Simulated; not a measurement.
# Rh3Ce, a composed functional: a self-consistent calculation at fixed positions

Program: an electronic-structure code (development build), plane waves with its own PAW datasets. The cell matches entry 1524497 of the Crystallography Open Database, at 1.040 times its volume per atom.

## Input

Lengths are in Å, energies in eV and positions fractional. Keys for the starting density, mixing and convergence are left out.

```yaml
crystal:
  lattice:
    - [4.076141, 0.0, 0.0]
    - [0.0, 4.076141, 0.0]
    - [0.0, 0.0, 4.076141]
  atoms:
    - { symbol: Rh, position: [0.0, 0.5, 0.5] }
    - { symbol: Rh, position: [0.5, 0.0, 0.5] }
    - { symbol: Rh, position: [0.5, 0.5, 0.0] }
    - { symbol: Ce, position: [0.0, 0.0, 0.0] }
kpoints:
  mp_grid: { grid: [5, 5, 5], shift: [0.0, 0.0, 0.0] }
magnetization:
  spin_polarized: false
scf:
  occupations: { method: fermi_dirac }
  lower_state_search: "off"
hamiltonian:
  pseudopotentials: { kind: paw }
  xc: { exchange: { pbe: 0.26, slater: 0.74 }, correlation: pbesol }
basis:
  ecutwfc: 420
```

## Result

- Free energy: -25255.2161 eV per cell, -6313.8040 eV per atom (its zero depends on the PAW datasets)
- Energy extrapolated to zero smearing: -25255.1489 eV per cell
- Valence electrons: 63
- k-points at the start of the run: 10
- Spin: not polarised

Electrons near each atom are the smooth valence density's integral over a sphere (radii in Å: Rh 1.40, Ce 1.40). The spheres may overlap, only waves up to 11 Å⁻¹ are summed, and the values aren't ionic charges.

| Atom | Electrons |
|---|---|
| Rh 1 | 16.24 |
| Rh 2 | 16.24 |
| Rh 3 | 16.24 |
| Ce 4 | 9.62 |

Long-wave Fourier components of the smooth valence density, as its integral over the cell times exp(-iG·r), in electrons:

| h k l | d, Å | Re | Im |
|---|---|---|---|
| 0 0 1 | 4.076 | -6.14 | 0.00 |
| 0 1 0 | 4.076 | -6.14 | 0.00 |
| 1 0 0 | 4.076 | -6.14 | 0.00 |
| 0 1 1 | 2.882 | -6.08 | 0.00 |
| 0 1 -1 | 2.882 | -6.08 | 0.00 |
| 1 0 1 | 2.882 | -6.08 | 0.00 |
| 1 0 -1 | 2.882 | -6.08 | 0.00 |
| 1 1 0 | 2.882 | -6.08 | 0.00 |
| 1 -1 0 | 2.882 | -6.08 | 0.00 |
| 1 1 1 | 2.353 | 27.5 | 0.00 |
| 1 1 -1 | 2.353 | 27.5 | 0.00 |
| 1 -1 1 | 2.353 | 27.5 | 0.00 |
| 1 -1 -1 | 2.353 | 27.5 | 0.00 |
| 0 0 2 | 2.038 | 22.0 | 0.00 |

This state isn't known to be the ground state.
